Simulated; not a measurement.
# Nb2Cl8, PBEsol: a self-consistent calculation at fixed positions

Program: an electronic-structure code (development build), plane waves with its own PAW datasets. The cell is a known structure type with other elements put in, at an estimated volume. It was generated, and needn't be a real material.

## Input

Lengths are in Å, energies in eV and positions fractional. Keys for the starting density, mixing and convergence are left out.

```yaml
crystal:
  lattice:
    - [0.0, 6.769039, 0.0]
    - [3.888015, -3.384519, 4.408777]
    - [4.228592, 3.384519, -4.408777]
  atoms:
    - { symbol: Nb, position: [0.2168, 0.0, 0.0] }
    - { symbol: Nb, position: [0.7832, 0.0, 0.0] }
    - { symbol: Cl, position: [0.2175, 0.2574, 0.8224] }
    - { symbol: Cl, position: [0.7825, 0.7426, 0.1776] }
    - { symbol: Cl, position: [0.29182, 0.74746, 0.69362] }
    - { symbol: Cl, position: [0.23798, 0.25254, 0.30638] }
    - { symbol: Cl, position: [0.70818, 0.25254, 0.30638] }
    - { symbol: Cl, position: [0.76202, 0.74746, 0.69362] }
    - { symbol: Cl, position: [0.6951, 0.2212, 0.831] }
    - { symbol: Cl, position: [0.3049, 0.7788, 0.169] }
kpoints:
  mp_grid: { grid: [4, 3, 3], shift: [0.5, 0.0, 0.5] }
magnetization:
  spin_polarized: false
scf:
  occupations: { method: fermi_dirac }
  lower_state_search: "off"
hamiltonian:
  pseudopotentials: { kind: paw }
  xc: pbesol
basis:
  ecutwfc: 420
```

## Result

- Free energy: -17490.1229 eV per cell, -1749.0123 eV per atom (its zero depends on the PAW datasets)
- Energy extrapolated to zero smearing: -17490.1198 eV per cell
- Valence electrons: 82
- k-points at the start of the run: 18
- Spin: not polarised

Electrons near each atom are the smooth valence density's integral over a sphere (radii in Å: Nb 1.40, Cl 1.28). The spheres may overlap, only waves up to 11 Å⁻¹ are summed, and the values aren't ionic charges.

| Atom | Electrons |
|---|---|
| Nb 1 | 11.38 |
| Nb 2 | 11.38 |
| Cl 3 | 6.24 |
| Cl 4 | 6.24 |
| Cl 5 | 6.20 |
| Cl 6 | 6.20 |
| Cl 7 | 6.20 |
| Cl 8 | 6.20 |
| Cl 9 | 6.20 |
| Cl 10 | 6.20 |

Long-wave Fourier components of the smooth valence density, as its integral over the cell times exp(-iG·r), in electrons:

| h k l | d, Å | Re | Im |
|---|---|---|---|
| 0 0 1 | 6.088 | 24.1 | 0.00 |
| 0 1 0 | 5.858 | 22.3 | 0.00 |
| 1 0 0 | 5.369 | 0.65 | 0.00 |
| 1 -1 1 | 5.369 | 0.65 | 0.00 |
| 1 0 1 | 5.197 | 4.18 | 0.00 |
| 1 -1 0 | 5.197 | 4.18 | 0.00 |
| 0 1 -1 | 4.409 | 20.4 | 0.00 |
| 0 1 1 | 4.055 | 16.6 | 0.00 |
| 1 0 -1 | 3.404 | 2.92 | 0.00 |
| 1 -1 2 | 3.404 | 2.92 | 0.00 |
| 2 -1 1 | 3.385 | -13.2 | 0.00 |
| 1 -2 1 | 3.322 | 1.98 | 0.00 |
| 1 1 0 | 3.322 | 1.98 | 0.00 |
| 1 0 2 | 3.273 | 4.49 | 0.00 |

This state isn't known to be the ground state.
